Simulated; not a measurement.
# Ba2Zn2P2F2, PBE: a self-consistent calculation at fixed positions

Program: an electronic-structure code (development build), plane waves with its own PAW datasets. The cell is strained, with displaced atoms. It was generated, and needn't be a real material.

## Input

Lengths are in Å, energies in eV and positions fractional. Keys for the starting density, mixing and convergence are left out.

```yaml
crystal:
  lattice:
    - [4.238274, 0.045896, 0.017427]
    - [0.045896, 4.231966, -0.003427]
    - [0.039653, -0.007797, 9.65638]
  atoms:
    - { symbol: Ba, position: [0.25812, 0.261993, 0.333548] }
    - { symbol: Ba, position: [0.747094, 0.75006, 0.668794] }
    - { symbol: Zn, position: [0.244224, 0.757199, 0.999717] }
    - { symbol: Zn, position: [0.748301, 0.251695, 0.000732] }
    - { symbol: P, position: [0.737154, 0.746811, 0.146614] }
    - { symbol: P, position: [0.250604, 0.262612, 0.848403] }
    - { symbol: F, position: [0.258695, 0.747858, 0.500257] }
    - { symbol: F, position: [0.749313, 0.250169, 0.508082] }
kpoints:
  mp_grid: { grid: [4, 4, 2], shift: [0.0, 0.0, 0.5] }
magnetization:
  spin_polarized: false
scf:
  occupations: { method: fermi_dirac }
  lower_state_search: "off"
hamiltonian:
  pseudopotentials: { kind: paw }
  xc: pbe
basis:
  ecutwfc: 420
```

## Result

- Free energy: -21674.7609 eV per cell, -2709.3451 eV per atom (its zero depends on the PAW datasets)
- Energy extrapolated to zero smearing: -21674.7560 eV per cell
- Valence electrons: 68
- k-points at the start of the run: 16
- Spin: not polarised

Electrons near each atom are the smooth valence density's integral over a sphere (radii in Å: Ba 1.40, Zn 1.40, P 1.39, F 0.96). The spheres may overlap, only waves up to 11 Å⁻¹ are summed, and the values aren't ionic charges.

| Atom | Electrons |
|---|---|
| Ba 1 | 7.34 |
| Ba 2 | 7.35 |
| Zn 3 | 11.22 |
| Zn 4 | 11.22 |
| P 5 | 4.52 |
| P 6 | 4.50 |
| F 7 | 6.70 |
| F 8 | 6.70 |

Long-wave Fourier components of the smooth valence density, as its integral over the cell times exp(-iG·r), in electrons:

| h k l | d, Å | Re | Im |
|---|---|---|---|
| 0 0 1 | 9.656 | 5.98 | 0.49 |
| 0 0 2 | 4.828 | 24.8 | -0.72 |
| 1 0 0 | 4.237 | -0.78 | 0.02 |
| 0 1 0 | 4.231 | -0.48 | 0.02 |
| 1 0 1 | 3.892 | -3.74 | 0.45 |
| 0 1 -1 | 3.878 | 4.30 | -0.08 |
| 0 1 1 | 3.873 | -3.42 | 0.30 |
| 1 0 -1 | 3.869 | 4.98 | -0.20 |
| 0 0 3 | 3.219 | 9.81 | 0.48 |
| 1 0 2 | 3.198 | 11.3 | 0.05 |
| 0 1 -2 | 3.185 | -9.37 | 0.39 |
| 0 1 2 | 3.179 | 10.2 | -0.33 |
| 1 0 -2 | 3.172 | -11.0 | -0.05 |
| 1 1 0 | 3.027 | 17.3 | 0.05 |

This state isn't known to be the ground state.
